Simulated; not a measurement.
# Sb2Cd2P4, a composed functional: a self-consistent calculation at fixed positions

Program: an electronic-structure code (development build), plane waves with its own PAW datasets. The cell is a known structure type with other elements put in, at an estimated volume. It was generated, and needn't be a real material.

## Input

Lengths are in Å, energies in eV and positions fractional. Keys for the starting density, mixing and convergence are left out.

```yaml
crystal:
  lattice:
    - [0.0, 6.040805, 0.0]
    - [6.040805, 0.0, 0.0]
    - [3.020402, 3.020402, -5.666544]
  atoms:
    - { symbol: Sb, position: [0.5, 0.5, 0.0] }
    - { symbol: Sb, position: [0.25, 0.75, 0.5] }
    - { symbol: Cd, position: [0.0, 0.0, 0.0] }
    - { symbol: Cd, position: [0.75, 0.25, 0.5] }
    - { symbol: P, position: [0.375, 0.4089, 0.75] }
    - { symbol: P, position: [0.5911, 0.125, 0.25] }
    - { symbol: P, position: [0.875, 0.8411, 0.75] }
    - { symbol: P, position: [0.1589, 0.625, 0.25] }
kpoints:
  mp_grid: { grid: [4, 4, 3], shift: [0.5, 0.5, 0.0] }
magnetization:
  spin_polarized: false
scf:
  occupations: { method: fermi_dirac, width: 0.0289 }
  lower_state_search: "off"
hamiltonian:
  pseudopotentials: { kind: paw }
  xc: { exchange: { rpw86: 0.72, b88: 0.28 }, correlation: pbe }
basis:
  ecutwfc: 420
```

## Result

- Free energy: -32701.8770 eV per cell, -4087.7346 eV per atom (its zero depends on the PAW datasets)
- Energy extrapolated to zero smearing: -32701.8667 eV per cell
- Valence electrons: 90
- k-points at the start of the run: 16
- Spin: not polarised

Electrons near each atom are the smooth valence density's integral over a sphere (radii in Å: Sb 1.40, Cd 1.40, P 1.39). The spheres may overlap, only waves up to 11 Å⁻¹ are summed, and the values aren't ionic charges.

| Atom | Electrons |
|---|---|
| Sb 1 | 13.32 |
| Sb 2 | 13.32 |
| Cd 3 | 18.70 |
| Cd 4 | 18.70 |
| P 5 | 4.60 |
| P 6 | 4.60 |
| P 7 | 4.60 |
| P 8 | 4.60 |

Long-wave Fourier components of the smooth valence density, as its integral over the cell times exp(-iG·r), in electrons:

| h k l | d, Å | Re | Im |
|---|---|---|---|
| 0 1 0 | 5.331 | 4.02 | -4.02 |
| 0 1 1 | 5.331 | 4.01 | 4.01 |
| 1 0 0 | 5.331 | 4.02 | 4.02 |
| 1 0 1 | 5.331 | 4.01 | -4.01 |
| 1 1 0 | 3.411 | 48.5 | 9.09 |
| 1 1 2 | 3.411 | 48.5 | -9.10 |
| 1 -1 1 | 3.411 | 48.5 | 9.09 |
| 1 -1 -1 | 3.411 | 48.5 | -9.09 |
| 0 1 2 | 3.203 | 5.42 | -5.42 |
| 0 1 -1 | 3.203 | 5.42 | 5.42 |
| 1 0 2 | 3.203 | 5.42 | 5.42 |
| 1 0 -1 | 3.203 | 5.42 | -5.42 |
| 0 2 1 | 3.020 | 37.9 | 0.00 |
| 2 0 1 | 3.020 | 37.9 | 0.00 |

This state isn't known to be the ground state.
